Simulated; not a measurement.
# PO2CH5, r2SCAN: a self-consistent calculation at fixed positions

Program: an electronic-structure code (development build), plane waves with its own PAW datasets. The system is an isolated atom, molecule or cluster in a periodic box.

## Input

Lengths are in Å, energies in eV and positions fractional. Keys for the starting density, mixing and convergence are left out.

```yaml
crystal:
  lattice:
    - [11.285767, 0.0, 0.0]
    - [0.0, 11.975691, 0.0]
    - [0.0, 0.0, 10.060033]
  atoms:
    - { symbol: P, position: [0.369638926, 0.599858182, 0.493096724] }
    - { symbol: O, position: [0.462017264, 0.538299031, 0.596953317] }
    - { symbol: C, position: [0.561282836, 0.492307193, 0.523411425] }
    - { symbol: O, position: [0.53079552, 0.400912041, 0.454959548] }
    - { symbol: H, position: [0.359272264, 0.508580459, 0.403046683] }
    - { symbol: H, position: [0.445853285, 0.661425553, 0.416488487] }
    - { symbol: H, position: [0.585367335, 0.556269415, 0.451297234] }
    - { symbol: H, position: [0.640727736, 0.484989896, 0.594718177] }
    - { symbol: H, position: [0.519225361, 0.338574447, 0.52848093] }
kpoints:
  mp_grid: { grid: [1, 1, 1], shift: [0.0, 0.0, 0.0] }
magnetization:
  spin_polarized: false
scf:
  occupations: { method: fixed }
  lower_state_search: "off"
hamiltonian:
  pseudopotentials: { kind: paw }
  xc: r2scan
basis:
  ecutwfc: 500
```

## Result

- Free energy: -2225.9801 eV per cell, -247.3311 eV per atom (its zero depends on the PAW datasets)
- Valence electrons: 26
- k-points at the start of the run: 1
- Spin: not polarised

Electrons near each atom are the smooth valence density's integral over a sphere (radii in Å: P 1.39, O 0.95, C 1.06, H 0.66). The spheres may overlap, only waves up to 11 Å⁻¹ are summed, and the values aren't ionic charges.

| Atom | Electrons |
|---|---|
| P 1 | 5.68 |
| O 2 | 5.94 |
| C 3 | 5.05 |
| O 4 | 6.00 |
| H 5 | 0.76 |
| H 6 | 0.80 |
| H 7 | 0.91 |
| H 8 | 0.83 |
| H 9 | 0.85 |

Long-wave Fourier components of the smooth valence density, as its integral over the cell times exp(-iG·r), in electrons:

| h k l | d, Å | Re | Im |
|---|---|---|---|
| 0 1 0 | 11.976 | -22.0 | 0.92 |
| 1 0 0 | 11.286 | -22.1 | -2.05 |
| 0 0 1 | 10.060 | -22.9 | 1.45 |
| 1 1 0 | 8.213 | 22.0 | 1.48 |
| 1 -1 0 | 8.213 | 15.5 | 1.23 |
| 0 1 1 | 7.703 | 18.2 | -2.37 |
| 0 1 -1 | 7.703 | 20.4 | 1.33 |
| 1 0 1 | 7.510 | 19.4 | 0.18 |
| 1 0 -1 | 7.510 | 19.4 | 3.00 |
| 1 1 1 | 6.362 | -18.3 | 0.29 |
| 1 1 -1 | 6.362 | -20.4 | -3.09 |
| 1 -1 1 | 6.362 | -14.6 | 1.32 |
| 1 -1 -1 | 6.362 | -12.4 | -2.45 |
| 0 2 0 | 5.988 | 13.0 | -1.17 |

This state isn't known to be the ground state.
